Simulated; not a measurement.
# Cr2O2Cl2, PBE +U: a self-consistent calculation at fixed positions

Program: an electronic-structure code (development build), plane waves with its own PAW datasets. The cell is a known structure type with other elements put in, then strained and with its atoms displaced. It was generated, and needn't be a real material.

## Input

Lengths are in Å, energies in eV and positions fractional. Keys for the starting density, mixing and convergence are left out.

```yaml
crystal:
  lattice:
    - [3.833795, -0.023523, 0.012545]
    - [-0.019681, 3.167238, -0.046018]
    - [0.027149, -0.119032, 8.327799]
  atoms:
    - { symbol: Cr, position: [0.267781, 0.272829, 0.111237], spin: 3, spin_axis: [0.44893, -0.01549, 0.89343] }
    - { symbol: Cr, position: [0.763538, 0.761785, 0.892442], spin: 3, spin_axis: [0.44547, 0.01006, -0.89524] }
    - { symbol: O, position: [0.255059, 0.730548, 0.961584] }
    - { symbol: O, position: [0.75614, 0.346501, 0.044392] }
    - { symbol: Cl, position: [0.247465, 0.690433, 0.321008] }
    - { symbol: Cl, position: [0.782721, 0.235994, 0.68727] }
kpoints:
  mp_grid: { grid: [5, 6, 2], shift: [0.5, 0.0, 0.5] }
magnetization:
  noncollinear: true
  spin_orbit: false
scf:
  occupations: { method: fermi_dirac }
hamiltonian:
  pseudopotentials: { kind: paw }
  xc: pbe
  hubbard:
    projectors: all-electron-ortho-atomic
    sites: [{ species: Cr, l: d, u_eff: 1.15 }]
basis:
  ecutwfc: 420
```

## Result

- Free energy: -10051.7598 eV per cell, -1675.2933 eV per atom (its zero depends on the PAW datasets)
- Energy extrapolated to zero smearing: -10051.7596 eV per cell
- Valence electrons: 54
- k-points at the start of the run: 60
- Spin: spinor wavefunctions
- Total spin moment of the cell: about (0.0, 0.0, 0.0) μB

Electrons near each atom are the smooth valence density's integral over a sphere (radii in Å: Cr 1.40, O 0.95, Cl 1.28). The spheres may overlap, only waves up to 11 Å⁻¹ are summed, and the values aren't ionic charges. The spin moments are the program's own, under a smooth weight round each atom that overlaps its neighbours', so an atom can show some of a neighbour's spin and they needn't add up to the total.

| Atom | Electrons | Spin moment (x, y, z), μB |
|---|---|---|
| Cr 1 | 13.84 | 0.00, -0.04, 2.56 |
| Cr 2 | 13.90 | 0.01, 0.04, -2.57 |
| O 3 | 5.75 | 0.00, 0.00, -0.02 |
| O 4 | 5.76 | 0.00, 0.00, -0.01 |
| Cl 5 | 6.29 | 0.00, 0.00, 0.09 |
| Cl 6 | 6.27 | 0.00, 0.00, -0.07 |

Eigenvalues of the Hubbard occupation matrices (spin and orbital together):

- Cr 1 3d: 0.08 0.11 0.12 0.23 0.27 0.35 0.36 0.97 0.98 0.98
- Cr 2 3d: 0.09 0.11 0.12 0.22 0.28 0.35 0.36 0.97 0.98 0.98

Long-wave Fourier components of the smooth valence density, as its integral over the cell times exp(-iG·r), in electrons:

| h k l | d, Å | Re | Im |
|---|---|---|---|
| 0 0 1 | 8.325 | 26.1 | -0.31 |
| 0 0 2 | 4.162 | 6.66 | -0.08 |
| 1 0 0 | 3.833 | 0.75 | -0.07 |
| 1 0 1 | 3.490 | -18.3 | 2.26 |
| 1 0 -1 | 3.474 | 17.3 | -1.55 |
| 0 1 0 | 3.166 | -4.99 | 0.61 |
| 0 1 -1 | 2.988 | 4.49 | -2.44 |
| 0 1 1 | 2.931 | -10.6 | 4.18 |
| 1 0 2 | 2.829 | -9.08 | 1.22 |
| 1 0 -2 | 2.811 | 8.08 | -1.11 |
| 0 0 3 | 2.775 | 3.62 | -0.52 |
| 0 1 -2 | 2.556 | 21.6 | -0.43 |
| 0 1 2 | 2.486 | -24.8 | 3.21 |
| 1 -1 0 | 2.456 | 4.43 | 0.28 |

This state isn't known to be the ground state.
